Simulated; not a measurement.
# Sn2Zn2P4, HSE06: a self-consistent calculation at fixed positions

Program: an electronic-structure code (development build), plane waves with its own PAW datasets. The cell is a known structure type with other elements put in, at an estimated volume. It was generated, and needn't be a real material.

## Input

Lengths are in Å, energies in eV and positions fractional. Keys for the starting density, mixing and convergence are left out.

```yaml
crystal:
  lattice:
    - [0.0, 5.618763, 0.0]
    - [5.618763, 0.0, 0.0]
    - [2.809382, 2.809382, -5.536437]
  atoms:
    - { symbol: Sn, position: [0.5, 0.5, 0.0] }
    - { symbol: Sn, position: [0.25, 0.75, 0.5] }
    - { symbol: Zn, position: [0.0, 0.0, 0.0] }
    - { symbol: Zn, position: [0.75, 0.25, 0.5] }
    - { symbol: P, position: [0.375, 0.389, 0.75] }
    - { symbol: P, position: [0.611, 0.125, 0.25] }
    - { symbol: P, position: [0.875, 0.861, 0.75] }
    - { symbol: P, position: [0.139, 0.625, 0.25] }
kpoints:
  mp_grid: { grid: [2, 2, 2], shift: [0, 0, 0] }
magnetization:
  spin_polarized: false
scf:
  occupations: { method: fermi_dirac }
hamiltonian:
  pseudopotentials: { kind: paw }
  xc: hse06
basis:
  ecutwfc: 420
```

## Result

The hybrid ran on the mesh above. Its free energy and density were then corrected to a 4×4×3 mesh, by adding the change that a PBE run showed between the two meshes.

- Free energy: -21720.3010 eV per cell, -2715.0376 eV per atom (its zero depends on the PAW datasets)
- Valence electrons: 72
- k-points at the start of the run: 4
- Spin: not polarised

Electrons near each atom are the smooth valence density's integral over a sphere (radii in Å: Sn 1.40, Zn 1.40, P 1.39). The spheres may overlap, only waves up to 11 Å⁻¹ are summed, and the values aren't ionic charges.

| Atom | Electrons |
|---|---|
| Sn 1 | 12.62 |
| Sn 2 | 12.62 |
| Zn 3 | 11.26 |
| Zn 4 | 11.26 |
| P 5 | 4.78 |
| P 6 | 4.78 |
| P 7 | 4.78 |
| P 8 | 4.78 |

Long-wave Fourier components of the smooth valence density, as its integral over the cell times exp(-iG·r), in electrons:

| h k l | d, Å | Re | Im |
|---|---|---|---|
| 0 1 0 | 5.011 | -1.18 | 1.18 |
| 0 1 1 | 5.011 | -1.18 | -1.18 |
| 1 0 0 | 5.011 | -1.18 | -1.18 |
| 1 0 1 | 5.011 | -1.18 | 1.18 |
| 1 -1 -1 | 3.228 | 34.8 | -8.51 |
| 1 1 0 | 3.228 | 34.8 | 8.51 |
| 1 1 2 | 3.228 | 34.8 | -8.51 |
| 1 -1 1 | 3.228 | 34.8 | 8.51 |
| 1 0 -1 | 3.085 | 0.55 | -0.55 |
| 0 1 2 | 3.085 | 0.55 | -0.55 |
| 0 1 -1 | 3.085 | 0.55 | 0.55 |
| 1 0 2 | 3.085 | 0.55 | 0.55 |
| 0 2 1 | 2.809 | 25.5 | 0.00 |
| 2 0 1 | 2.809 | 25.5 | 0.00 |

This state isn't known to be the ground state.
